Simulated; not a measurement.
# F8Al4Sc2, PBE: a self-consistent calculation at fixed positions

Program: an electronic-structure code (development build), plane waves with its own PAW datasets. The cell is a known structure type with other elements put in, then strained and with its atoms displaced. It was generated, and needn't be a real material.

## Input

Lengths are in Å, energies in eV and positions fractional. Keys for the starting density, mixing and convergence are left out.

```yaml
crystal:
  lattice:
    - [5.784143, -0.013076, 0.2633]
    - [-0.008856, 3.81726, -0.082338]
    - [-1.119076, -0.148109, 6.925679]
  atoms:
    - { symbol: F, position: [0.631701, 0.259346, 0.072068] }
    - { symbol: F, position: [0.357953, 0.75421, 0.9212] }
    - { symbol: F, position: [0.140457, 0.234975, 0.078252] }
    - { symbol: F, position: [0.865353, 0.748815, 0.935096] }
    - { symbol: Al, position: [0.333934, 0.252739, 0.888338] }
    - { symbol: Al, position: [0.666423, 0.739184, 0.108425] }
    - { symbol: Sc, position: [0.737178, 0.257834, 0.431042] }
    - { symbol: Sc, position: [0.281406, 0.766915, 0.574753] }
    - { symbol: F, position: [0.551819, 0.249657, 0.704404] }
    - { symbol: F, position: [0.4433, 0.748615, 0.305038] }
    - { symbol: F, position: [0.068583, 0.257772, 0.698521] }
    - { symbol: F, position: [0.948076, 0.726862, 0.295585] }
    - { symbol: Al, position: [0.849019, 0.251, 0.867419] }
    - { symbol: Al, position: [0.150421, 0.763198, 0.12873] }
kpoints:
  mp_grid: { grid: [3, 5, 3], shift: [0.5, 0.5, 0.0] }
magnetization:
  spin_polarized: false
scf:
  occupations: { method: fermi_dirac }
  lower_state_search: "off"
hamiltonian:
  pseudopotentials: { kind: paw }
  xc: pbe
basis:
  ecutwfc: 420
```

## Result

- Free energy: -12878.9610 eV per cell, -919.9258 eV per atom (its zero depends on the PAW datasets)
- Energy extrapolated to zero smearing: -12878.8359 eV per cell
- Valence electrons: 90
- k-points at the start of the run: 23
- Spin: not polarised

Electrons near each atom are the smooth valence density's integral over a sphere (radii in Å: F 0.96, Al 1.40, Sc 1.40). The spheres may overlap, only waves up to 11 Å⁻¹ are summed, and the values aren't ionic charges.

| Atom | Electrons |
|---|---|
| F 1 | 6.87 |
| F 2 | 6.86 |
| F 3 | 6.88 |
| F 4 | 6.90 |
| Al 5 | 3.70 |
| Al 6 | 3.70 |
| Sc 7 | 9.60 |
| Sc 8 | 9.66 |
| F 9 | 6.78 |
| F 10 | 6.76 |
| F 11 | 6.80 |
| F 12 | 6.81 |
| Al 13 | 3.27 |
| Al 14 | 3.63 |

Long-wave Fourier components of the smooth valence density, as its integral over the cell times exp(-iG·r), in electrons:

| h k l | d, Å | Re | Im |
|---|---|---|---|
| 0 0 1 | 6.965 | 4.14 | 0.18 |
| 1 0 0 | 5.752 | -2.48 | -1.05 |
| 1 0 -1 | 4.708 | -5.37 | 1.21 |
| 1 0 1 | 4.204 | 9.58 | -1.00 |
| 0 1 0 | 3.815 | -0.36 | -0.04 |
| 0 0 2 | 3.482 | 4.05 | -0.47 |
| 0 1 -1 | 3.408 | -7.22 | -0.83 |
| 0 1 1 | 3.287 | 7.36 | 1.10 |
| 1 -1 0 | 3.194 | -13.1 | -1.76 |
| 1 1 0 | 3.164 | 11.8 | -2.09 |
| 1 0 -2 | 3.143 | 8.94 | 1.52 |
| 1 1 -1 | 2.994 | -11.0 | 1.63 |
| 1 -1 -1 | 2.935 | 12.9 | -1.20 |
| 2 0 0 | 2.876 | -0.20 | 0.82 |

This state isn't known to be the ground state.
